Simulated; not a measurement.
# Sr2Ag2As2, a composed functional: a self-consistent calculation at fixed positions

Program: an electronic-structure code (development build), plane waves with its own PAW datasets. The cell is strained, with displaced atoms. It was generated, and needn't be a real material.

## Input

Lengths are in Å, energies in eV and positions fractional. Keys for the starting density, mixing and convergence are left out.

```yaml
crystal:
  lattice:
    - [4.650474, 0.005833, 0.015322]
    - [-2.320185, 3.943604, -0.034085]
    - [0.028049, -0.055857, 8.363423]
  atoms:
    - { symbol: Sr, position: [0.984733, 0.982723, 0.994813] }
    - { symbol: Sr, position: [0.992659, 0.006542, 0.500735] }
    - { symbol: Ag, position: [0.301837, 0.648953, 0.749167] }
    - { symbol: Ag, position: [0.662869, 0.317788, 0.245443] }
    - { symbol: As, position: [0.326441, 0.644799, 0.242347] }
    - { symbol: As, position: [0.658612, 0.326304, 0.756472] }
kpoints:
  mp_grid: { grid: [5, 5, 2], shift: [0.0, 0.5, 0.0] }
magnetization:
  spin_polarized: false
scf:
  occupations: { method: fermi_dirac }
  lower_state_search: "off"
hamiltonian:
  pseudopotentials: { kind: paw }
  xc: { exchange: b88, correlation: pbe }
basis:
  ecutwfc: 420
```

## Result

- Free energy: -32070.9354 eV per cell, -5345.1559 eV per atom (its zero depends on the PAW datasets)
- Energy extrapolated to zero smearing: -32070.9340 eV per cell
- Valence electrons: 88
- k-points at the start of the run: 26
- Spin: not polarised

Electrons near each atom are the smooth valence density's integral over a sphere (radii in Å: Sr 1.40, Ag 1.40, As 1.40). The spheres may overlap, only waves up to 11 Å⁻¹ are summed, and the values aren't ionic charges.

| Atom | Electrons |
|---|---|
| Sr 1 | 8.01 |
| Sr 2 | 7.99 |
| Ag 3 | 18.14 |
| Ag 4 | 18.13 |
| As 5 | 14.07 |
| As 6 | 14.09 |

Long-wave Fourier components of the smooth valence density, as the integral over the cell of the density times exp(-iG·r), in electrons:

| h k l | d, Å | Re | Im |
|---|---|---|---|
| 0 0 1 | 8.363 | 1.68 | 0.33 |
| 0 0 2 | 4.181 | -41.8 | -0.85 |
| 1 0 0 | 4.011 | -12.3 | -1.09 |
| 1 -1 0 | 4.002 | -15.6 | 0.83 |
| 0 1 0 | 3.946 | -15.6 | -2.33 |
| 1 -1 1 | 3.628 | -3.89 | -1.70 |
| 1 0 -1 | 3.618 | -6.76 | -1.53 |
| 1 0 1 | 3.615 | 5.36 | 2.74 |
| 1 -1 -1 | 3.592 | 2.67 | -0.04 |
| 0 1 -1 | 3.587 | 4.74 | 1.05 |
| 0 1 1 | 3.551 | -6.09 | -0.21 |
| 1 -1 2 | 2.909 | 32.9 | 0.75 |
| 1 0 -2 | 2.896 | 30.0 | 1.58 |
| 1 0 2 | 2.893 | 27.9 | 2.89 |

This state isn't known to be the ground state.
